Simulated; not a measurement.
# O4Na2Mn2, r2SCAN: a self-consistent calculation at fixed positions

Program: an electronic-structure code (development build), plane waves with its own PAW datasets. The cell matches entry 1527537 of the Crystallography Open Database, at 0.977 times its volume per atom.

## Input

Lengths are in Å, energies in eV and positions fractional. Keys for the starting density, mixing and convergence are left out.

```yaml
crystal:
  lattice:
    - [2.83681323, 0.0, 0.0]
    - [0.0, 6.28881507, 0.0]
    - [0.0, 0.0, 4.74786685]
  atoms:
    - { symbol: O, position: [0.25, 0.172, 0.75] }
    - { symbol: O, position: [0.75, 0.828, 0.25] }
    - { symbol: Na, position: [0.25, 0.133, 0.25] }
    - { symbol: Na, position: [0.75, 0.867, 0.75] }
    - { symbol: O, position: [0.25, 0.582, 0.75] }
    - { symbol: O, position: [0.75, 0.418, 0.25] }
    - { symbol: Mn, position: [0.25, 0.6265, 0.25] }
    - { symbol: Mn, position: [0.75, 0.3735, 0.75] }
kpoints:
  mp_grid: { grid: [6, 3, 4], shift: [0.0, 0.0, 0.0] }
magnetization:
  spin_polarized: true
scf:
  occupations: { method: fermi_dirac, width: 0.1156 }
hamiltonian:
  pseudopotentials: { kind: paw }
  xc: r2scan
total_charge: 2
basis:
  ecutwfc: 500
```

## Result

- Free energy: -13082.3241 eV per cell, -1635.2905 eV per atom (its zero depends on the PAW datasets)
- Energy extrapolated to zero smearing: -13082.2755 eV per cell
- Valence electrons: 70
- k-points at the start of the run: 24
- Spin: collinear
- Total spin moment of the cell: about 6.0 μB

Electrons near each atom are the smooth valence density's integral over a sphere (radii in Å: O 0.95, Na 1.40, Mn 1.40). The spheres may overlap, only waves up to 11 Å⁻¹ are summed, and the values aren't ionic charges. The spin moments are the program's own, from other spheres that don't overlap.

| Atom | Electrons | Spin moment, μB |
|---|---|---|
| O 1 | 5.58 | -0.19 |
| O 2 | 5.58 | -0.19 |
| Na 3 | 8.43 | 0.00 |
| Na 4 | 8.43 | 0.00 |
| O 5 | 5.60 | -0.18 |
| O 6 | 5.60 | -0.18 |
| Mn 7 | 14.81 | 2.91 |
| Mn 8 | 14.81 | 2.91 |

Long-wave Fourier components of the smooth valence density, as its integral over the cell times exp(-iG·r), in electrons:

| h k l | d, Å | Re | Im |
|---|---|---|---|
| 0 1 0 | 6.289 | -12.1 | 0.00 |
| 0 1 1 | 3.789 | 9.36 | 0.00 |
| 0 1 -1 | 3.789 | -9.36 | 0.00 |
| 0 2 0 | 3.144 | -2.20 | 0.00 |
| 0 2 1 | 2.622 | -17.6 | 0.00 |
| 0 2 -1 | 2.622 | 17.6 | 0.00 |
| 1 1 0 | 2.586 | 0.62 | 0.00 |
| 1 -1 0 | 2.586 | -0.62 | 0.00 |
| 1 0 1 | 2.435 | -14.7 | 0.00 |
| 1 0 -1 | 2.435 | 14.7 | 0.00 |
| 0 0 2 | 2.374 | -44.1 | 0.00 |
| 1 1 1 | 2.271 | 1.04 | 0.00 |
| 1 1 -1 | 2.271 | -1.04 | 0.00 |
| 1 -1 1 | 2.271 | 1.04 | 0.00 |

This state isn't known to be the ground state.
